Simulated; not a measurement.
# H2BaW2B2Se6, r2SCAN: a self-consistent calculation at fixed positions

Program: an electronic-structure code (development build), plane waves with its own PAW datasets. The cell is a stack of two films. It was generated, and needn't be a real material.

## Input

Lengths are in Å, energies in eV and positions fractional. Keys for the starting density, mixing and convergence are left out.

```yaml
crystal:
  lattice:
    - [4.827319, -0.005129, -0.000504]
    - [-0.004931, 4.653757, -0.004166]
    - [-0.001473, -0.012672, 14.153507]
  atoms:
    - { symbol: H, position: [0.735119, 0.072873, 0.046398] }
    - { symbol: H, position: [0.504038, 0.543037, 0.135864] }
    - { symbol: Ba, position: [0.616184, 0.074836, 0.230836] }
    - { symbol: W, position: [0.086206, 0.04249, 0.038844] }
    - { symbol: W, position: [0.145745, 0.545805, 0.146596] }
    - { symbol: B, position: [0.741186, 0.690824, 0.541284] }
    - { symbol: B, position: [0.727482, 0.710712, 0.88835] }
    - { symbol: Se, position: [0.252336, 0.699229, 0.554639] }
    - { symbol: Se, position: [0.239213, 0.703443, 0.880945] }
    - { symbol: Se, position: [0.72908, 0.199664, 0.541739] }
    - { symbol: Se, position: [0.731053, 0.169504, 0.889016] }
    - { symbol: Se, position: [0.748987, 0.700022, 0.377487] }
    - { symbol: Se, position: [0.738695, 0.683741, 0.712624] }
kpoints:
  mp_grid: { grid: [4, 4, 2], shift: [0.0, 0.0, 0.0] }
magnetization:
  spin_polarized: false
scf:
  occupations: { method: methfessel_paxton, width: 0.0789 }
  lower_state_search: "off"
hamiltonian:
  pseudopotentials: { kind: paw }
  xc: r2scan
basis:
  ecutwfc: 500
```

## Result

- Free energy: -59960.2970 eV per cell, -4612.3305 eV per atom (its zero depends on the PAW datasets)
- Energy extrapolated to zero smearing: -59960.2961 eV per cell
- Valence electrons: 142
- k-points at the start of the run: 20
- Spin: not polarised

Electrons near each atom are the smooth valence density's integral over a sphere (radii in Å: H 0.66, Ba 1.40, W 1.40, B 1.15, Se 1.40). The spheres may overlap, only waves up to 11 Å⁻¹ are summed, and the values aren't ionic charges.

| Atom | Electrons |
|---|---|
| H 1 | 0.70 |
| H 2 | 0.70 |
| Ba 3 | 7.42 |
| W 4 | 12.17 |
| W 5 | 12.23 |
| B 6 | 2.38 |
| B 7 | 2.33 |
| Se 8 | 14.68 |
| Se 9 | 14.81 |
| Se 10 | 14.74 |
| Se 11 | 14.93 |
| Se 12 | 14.95 |
| Se 13 | 14.68 |

Long-wave Fourier components of the smooth valence density, as its integral over the cell times exp(-iG·r), in electrons:

| h k l | d, Å | Re | Im |
|---|---|---|---|
| 0 0 1 | 14.153 | 2.13 | 12.6 |
| 0 0 2 | 7.077 | 18.3 | 0.88 |
| 1 0 0 | 4.827 | 5.88 | 22.1 |
| 0 0 3 | 4.718 | -20.4 | 19.3 |
| 0 1 0 | 4.654 | -2.79 | 27.2 |
| 1 0 -1 | 4.569 | 20.0 | -17.6 |
| 1 0 1 | 4.569 | 5.41 | -25.7 |
| 0 1 -1 | 4.423 | 18.3 | -11.7 |
| 0 1 1 | 4.418 | 3.33 | -13.7 |
| 1 0 -2 | 3.988 | 26.1 | -4.47 |
| 1 0 2 | 3.987 | -9.38 | -18.8 |
| 0 1 -2 | 3.892 | 17.8 | -16.0 |
| 0 1 2 | 3.885 | 4.81 | -6.44 |
| 0 0 4 | 3.538 | -19.9 | -7.69 |

This state isn't known to be the ground state.
